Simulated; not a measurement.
# Tm2Ge2O8, PBE: a self-consistent calculation at fixed positions

Program: an electronic-structure code (development build), plane waves with its own PAW datasets. The cell is disordered. It was generated, and needn't be a real material.

## Input

Lengths are in Å, energies in eV and positions fractional. Keys for the starting density, mixing and convergence are left out.

```yaml
crystal:
  lattice:
    - [5.235905, 0.381234, 0.416322]
    - [0.913294, 5.264818, -0.69074]
    - [0.369947, -0.275908, 5.795718]
  atoms:
    - { symbol: Tm, position: [0.063099, 0.69264, 0.658141] }
    - { symbol: Tm, position: [0.147418, 0.093132, 0.124698] }
    - { symbol: Ge, position: [0.340664, 0.556226, 0.151557] }
    - { symbol: Ge, position: [0.721749, 0.096278, 0.508126] }
    - { symbol: O, position: [0.703232, 0.431993, 0.258464] }
    - { symbol: O, position: [0.641508, 0.033189, 0.920912] }
    - { symbol: O, position: [0.334919, 0.280492, 0.778649] }
    - { symbol: O, position: [0.576792, 0.507914, 0.567988] }
    - { symbol: O, position: [0.667357, 0.672133, 0.974157] }
    - { symbol: O, position: [0.050103, 0.20993, 0.631499] }
    - { symbol: O, position: [0.349773, 0.24643, 0.468954] }
    - { symbol: O, position: [0.50385, 0.843815, 0.344364] }
kpoints:
  mp_grid: { grid: [4, 4, 3], shift: [0.0, 0.0, 0.0] }
magnetization:
  spin_polarized: false
scf:
  occupations: { method: fermi_dirac }
  lower_state_search: "off"
hamiltonian:
  pseudopotentials: { kind: paw }
  xc: pbe
basis:
  ecutwfc: 420
```

## Result

- Free energy: -38934.2808 eV per cell, -3244.5234 eV per atom (its zero depends on the PAW datasets)
- Energy extrapolated to zero smearing: -38933.8471 eV per cell
- Valence electrons: 122
- k-points at the start of the run: 26
- Spin: not polarised

Electrons near each atom are the smooth valence density's integral over a sphere (radii in Å: Tm 1.40, Ge 1.40, O 0.95). The spheres may overlap, only waves up to 11 Å⁻¹ are summed, and the values aren't ionic charges.

| Atom | Electrons |
|---|---|
| Tm 1 | 20.75 |
| Tm 2 | 20.78 |
| Ge 3 | 12.85 |
| Ge 4 | 12.98 |
| O 5 | 5.44 |
| O 6 | 5.36 |
| O 7 | 5.46 |
| O 8 | 5.41 |
| O 9 | 5.36 |
| O 10 | 5.48 |
| O 11 | 5.52 |
| O 12 | 5.47 |

Long-wave Fourier components of the smooth valence density, as its integral over the cell times exp(-iG·r), in electrons:

| h k l | d, Å | Re | Im |
|---|---|---|---|
| 0 0 1 | 5.639 | -8.02 | -2.57 |
| 0 1 0 | 5.136 | 3.96 | -4.82 |
| 1 0 0 | 5.039 | 2.58 | -15.3 |
| 0 1 -1 | 4.249 | 12.7 | 5.59 |
| 1 1 0 | 4.175 | 6.59 | 7.62 |
| 1 0 1 | 4.155 | -8.77 | 1.54 |
| 0 1 1 | 3.464 | -5.59 | -4.60 |
| 1 0 -1 | 3.456 | 4.19 | -25.6 |
| 1 1 -1 | 3.376 | 24.7 | -11.2 |
| 1 1 1 | 3.335 | -29.8 | -31.0 |
| 1 -1 0 | 3.207 | 11.7 | -0.38 |
| 1 -1 1 | 3.135 | 29.2 | -10.0 |
| 0 0 2 | 2.819 | 2.70 | -33.9 |
| 0 1 -2 | 2.714 | 10.8 | -13.9 |

This state isn't known to be the ground state.
